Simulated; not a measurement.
# Li2CaF8Hf, r2SCAN: a self-consistent calculation at fixed positions

Program: an electronic-structure code (development build), plane waves with its own PAW datasets. The cell is strained, with displaced atoms. It was generated, and needn't be a real material.

## Input

Lengths are in Å, energies in eV and positions fractional. Keys for the starting density, mixing and convergence are left out.

```yaml
crystal:
  lattice:
    - [-0.00359, 5.168405, -0.008562]
    - [5.173852, -0.00359, 0.007866]
    - [2.577024, 2.591231, -5.331655]
  atoms:
    - { symbol: Li, position: [0.483468, 0.496775, 0.978633] }
    - { symbol: Ca, position: [0.946899, 0.012989, 0.983773] }
    - { symbol: F, position: [0.527973, 0.715864, 0.21081] }
    - { symbol: F, position: [0.295322, 0.656025, 0.869981] }
    - { symbol: F, position: [0.237297, 0.092104, 0.207072] }
    - { symbol: F, position: [0.893784, 0.420296, 0.841325] }
    - { symbol: F, position: [0.01373, 0.606993, 0.341087] }
    - { symbol: F, position: [0.431807, 0.365441, 0.663746] }
    - { symbol: F, position: [0.562898, 0.017346, 0.362841] }
    - { symbol: F, position: [0.925675, 0.987637, 0.625037] }
    - { symbol: Hf, position: [0.234125, 0.734169, 0.533681] }
    - { symbol: Li, position: [0.738136, 0.252708, 0.522593] }
kpoints:
  mp_grid: { grid: [4, 4, 4], shift: [0.0, 0.5, 0.0] }
magnetization:
  spin_polarized: false
scf:
  occupations: { method: fermi_dirac }
  lower_state_search: "off"
hamiltonian:
  pseudopotentials: { kind: paw }
  xc: r2scan
basis:
  ecutwfc: 500
```

## Result

- Free energy: -24462.8324 eV per cell, -2038.5694 eV per atom (its zero depends on the PAW datasets)
- Energy extrapolated to zero smearing: -24462.8324 eV per cell
- Valence electrons: 98
- k-points at the start of the run: 32
- Spin: not polarised

Electrons near each atom are the smooth valence density's integral over a sphere (radii in Å: Li 1.40, Ca 1.40, F 0.96, Hf 1.40). The spheres may overlap, only waves up to 11 Å⁻¹ are summed, and the values aren't ionic charges.

| Atom | Electrons |
|---|---|
| Li 1 | 4.90 |
| Ca 2 | 8.58 |
| F 3 | 6.80 |
| F 4 | 6.82 |
| F 5 | 6.77 |
| F 6 | 6.83 |
| F 7 | 6.74 |
| F 8 | 6.78 |
| F 9 | 6.86 |
| F 10 | 6.79 |
| Hf 11 | 24.32 |
| Li 12 | 4.30 |

Long-wave Fourier components of the smooth valence density, as its integral over the cell times exp(-iG·r), in electrons:

| h k l | d, Å | Re | Im |
|---|---|---|---|
| 0 0 1 | 5.331 | -18.2 | 3.27 |
| 0 1 0 | 4.660 | 1.19 | 22.2 |
| 1 0 1 | 4.657 | 3.79 | 22.4 |
| 0 1 1 | 4.649 | 3.03 | -27.0 |
| 1 0 0 | 4.645 | 4.42 | -22.1 |
| 1 -1 0 | 3.659 | -16.8 | 5.24 |
| 1 1 1 | 3.654 | -19.1 | 6.87 |
| 1 -1 1 | 3.023 | 18.7 | 5.69 |
| 1 1 2 | 3.014 | 29.1 | -4.54 |
| 1 1 0 | 3.014 | 24.2 | 5.95 |
| 1 -1 -1 | 3.010 | 24.3 | 5.25 |
| 0 1 -1 | 2.934 | -5.15 | -3.27 |
| 1 0 2 | 2.933 | 0.15 | -4.18 |
| 0 1 2 | 2.925 | 3.62 | 3.73 |

This state isn't known to be the ground state.
